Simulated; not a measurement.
# LiN6B3Eu4, PBE: a self-consistent calculation at fixed positions

Program: an electronic-structure code (development build), plane waves with its own PAW datasets. The cell matches entry 8103448 of the Crystallography Open Database, at 0.971 times its volume per atom.

## Input

Lengths are in Å, energies in eV and positions fractional. Keys for the starting density, mixing and convergence are left out.

```yaml
crystal:
  lattice:
    - [-3.676291, 3.676291, 3.676291]
    - [3.676291, -3.676291, 3.676291]
    - [3.676291, 3.676291, -3.676291]
  atoms:
    - { symbol: Li, position: [0.0, 0.0, 0.0] }
    - { symbol: "N", position: [0.0, 0.316, 0.316] }
    - { symbol: "N", position: [0.316, 0.0, 0.316] }
    - { symbol: "N", position: [0.0, 0.684, 0.684] }
    - { symbol: "N", position: [0.684, 0.0, 0.684] }
    - { symbol: "N", position: [0.316, 0.316, 0.0] }
    - { symbol: "N", position: [0.684, 0.684, 0.0] }
    - { symbol: B, position: [0.0, 0.5, 0.5] }
    - { symbol: B, position: [0.5, 0.0, 0.5] }
    - { symbol: B, position: [0.5, 0.5, 0.0] }
    - { symbol: Eu, position: [0.5, 0.5, 0.5] }
    - { symbol: Eu, position: [0.5, 0.0, 0.0] }
    - { symbol: Eu, position: [0.0, 0.0, 0.5] }
    - { symbol: Eu, position: [0.0, 0.5, 0.0] }
kpoints:
  mp_grid: { grid: [4, 4, 4], shift: [0.0, 0.0, 0.0] }
magnetization:
  spin_polarized: false
scf:
  occupations: { method: fermi_dirac }
  lower_state_search: "off"
hamiltonian:
  pseudopotentials: { kind: paw }
  xc: pbe
basis:
  ecutwfc: 420
```

## Result

- Free energy: -38030.9778 eV per cell, -2716.4984 eV per atom (its zero depends on the PAW datasets)
- Energy extrapolated to zero smearing: -38029.3346 eV per cell
- Valence electrons: 110
- k-points at the start of the run: 8
- Spin: not polarised

Electrons near each atom are the smooth valence density's integral over a sphere (radii in Å: Li 1.40, N 1.02, B 1.15, Eu 1.40). The spheres may overlap, only waves up to 11 Å⁻¹ are summed, and the values aren't ionic charges.

| Atom | Electrons |
|---|---|
| Li 1 | 2.88 |
| N 2 | 5.07 |
| N 3 | 5.07 |
| N 4 | 5.07 |
| N 5 | 5.07 |
| N 6 | 5.07 |
| N 7 | 5.07 |
| B 8 | 4.34 |
| B 9 | 4.34 |
| B 10 | 4.34 |
| Eu 11 | 14.78 |
| Eu 12 | 14.78 |
| Eu 13 | 14.78 |
| Eu 14 | 14.78 |

Long-wave Fourier components of the smooth valence density, as its integral over the cell times exp(-iG·r), in electrons:

| h k l | d, Å | Re | Im |
|---|---|---|---|
| 1 0 -1 | 5.199 | 2.01 | 0.00 |
| 1 -1 0 | 5.199 | 2.01 | 0.00 |
| 0 0 1 | 5.199 | 2.01 | 0.00 |
| 0 1 0 | 5.199 | 2.01 | 0.00 |
| 0 1 -1 | 5.199 | 2.01 | 0.00 |
| 1 0 0 | 5.199 | 2.01 | 0.00 |
| 1 -1 -1 | 3.676 | -27.7 | 0.00 |
| 1 1 -1 | 3.676 | -27.7 | 0.00 |
| 1 -1 1 | 3.676 | -27.7 | 0.00 |
| 0 1 1 | 3.002 | -9.88 | 0.00 |
| 0 1 -2 | 3.002 | -9.88 | 0.00 |
| 0 2 -1 | 3.002 | -9.88 | 0.00 |
| 1 0 1 | 3.002 | -9.88 | 0.00 |
| 1 0 -2 | 3.002 | -9.88 | 0.00 |

This state isn't known to be the ground state.
